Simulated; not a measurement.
# Co4Si4O12, PBE +U: a self-consistent calculation at fixed positions

Program: an electronic-structure code (development build), plane waves with its own PAW datasets. The cell is a known structure type with other elements put in, at an estimated volume. It was generated, and needn't be a real material.

## Input

Lengths are in Å, energies in eV and positions fractional. Keys for the starting density, mixing and convergence are left out.

```yaml
crystal:
  lattice:
    - [4.95918116, 0.0, 0.0]
    - [-4.95918116, 8.5895592, 0.0]
    - [0.0, -2.86318273, 5.30583876]
  atoms:
    - { symbol: Co, position: [0.0, 0.0, 0.0] }
    - { symbol: Co, position: [0.0, 0.5, 0.0] }
    - { symbol: Co, position: [0.5, 0.0, 0.5] }
    - { symbol: Co, position: [0.5, 0.5, 0.5] }
    - { symbol: Si, position: [0.25, 0.25, 0.75] }
    - { symbol: Si, position: [0.25, 0.75, 0.75] }
    - { symbol: Si, position: [0.75, 0.25, 0.25] }
    - { symbol: Si, position: [0.75, 0.75, 0.25] }
    - { symbol: O, position: [0.9734, 0.1117, 0.75] }
    - { symbol: O, position: [0.9734, 0.6117, 0.75] }
    - { symbol: O, position: [0.5266, 0.25, 0.75] }
    - { symbol: O, position: [0.5266, 0.75, 0.75] }
    - { symbol: O, position: [0.25, 0.3883, 0.75] }
    - { symbol: O, position: [0.25, 0.8883, 0.75] }
    - { symbol: O, position: [0.0266, 0.3883, 0.25] }
    - { symbol: O, position: [0.0266, 0.8883, 0.25] }
    - { symbol: O, position: [0.4734, 0.25, 0.25] }
    - { symbol: O, position: [0.4734, 0.75, 0.25] }
    - { symbol: O, position: [0.75, 0.1117, 0.25] }
    - { symbol: O, position: [0.75, 0.6117, 0.25] }
kpoints:
  mp_grid: { grid: [4, 3, 4], shift: [0.5, 0.0, 0.0] }
magnetization:
  spin_polarized: true
scf:
  occupations: { method: fermi_dirac }
hamiltonian:
  pseudopotentials: { kind: paw }
  xc: pbe
  hubbard:
    projectors: all-electron-ortho-atomic
    sites: [{ species: Co, l: d, u_eff: 6.69 }]
basis:
  ecutwfc: 420
```

## Result

- Free energy: -29836.4190 eV per cell, -1491.8209 eV per atom (its zero depends on the PAW datasets)
- Energy extrapolated to zero smearing: -29836.4190 eV per cell
- Valence electrons: 156
- k-points at the start of the run: 24
- Spin: collinear
- Total spin moment of the cell: about 0.0 μB

Electrons near each atom are the smooth valence density's integral over a sphere (radii in Å: Co 1.39, Si 1.40, O 0.95). The spheres may overlap, only waves up to 11 Å⁻¹ are summed, and the values aren't ionic charges. The spin moments are the program's own, from other spheres that don't overlap.

| Atom | Electrons | Spin moment, μB |
|---|---|---|
| Co 1 | 15.80 | -2.73 |
| Co 2 | 15.80 | -2.73 |
| Co 3 | 15.80 | 2.73 |
| Co 4 | 15.80 | 2.73 |
| Si 5 | 10.43 | 0.00 |
| Si 6 | 10.43 | 0.00 |
| Si 7 | 10.43 | 0.00 |
| Si 8 | 10.43 | 0.00 |
| O 9 | 6.03 | 0.00 |
| O 10 | 6.03 | 0.00 |
| O 11 | 6.03 | 0.00 |
| O 12 | 6.03 | 0.00 |
| O 13 | 6.03 | 0.00 |
| O 14 | 6.03 | 0.00 |
| O 15 | 6.03 | 0.00 |
| O 16 | 6.03 | 0.00 |
| O 17 | 6.03 | 0.00 |
| O 18 | 6.03 | 0.00 |
| O 19 | 6.03 | 0.00 |
| O 20 | 6.03 | 0.00 |

Long-wave Fourier components of the smooth valence density, as the integral over the cell of the density times exp(-iG·r), in electrons:

| h k l | d, Å | Re | Im |
|---|---|---|---|
| 0 2 0 | 3.780 | 34.3 | 0.00 |
| 1 0 -1 | 3.780 | 34.3 | 0.00 |
| 1 -2 1 | 3.780 | 34.3 | 0.00 |
| 1 0 1 | 2.919 | 64.7 | 0.00 |
| 1 -2 -1 | 2.919 | 64.7 | 0.00 |
| 0 2 -2 | 2.919 | 64.7 | 0.00 |
| 0 0 2 | 2.653 | -7.42 | 0.00 |
| 1 2 -1 | 2.480 | 26.0 | 0.00 |
| 1 -4 1 | 2.480 | 26.0 | 0.00 |
| 2 -2 0 | 2.480 | 26.0 | 0.00 |
| 1 2 0 | 2.246 | 32.8 | 0.00 |
| 1 -4 0 | 2.246 | -32.8 | 0.00 |
| 1 2 -2 | 2.246 | -32.8 | 0.00 |
| 1 -4 2 | 2.246 | 32.8 | 0.00 |

This state isn't known to be the ground state.
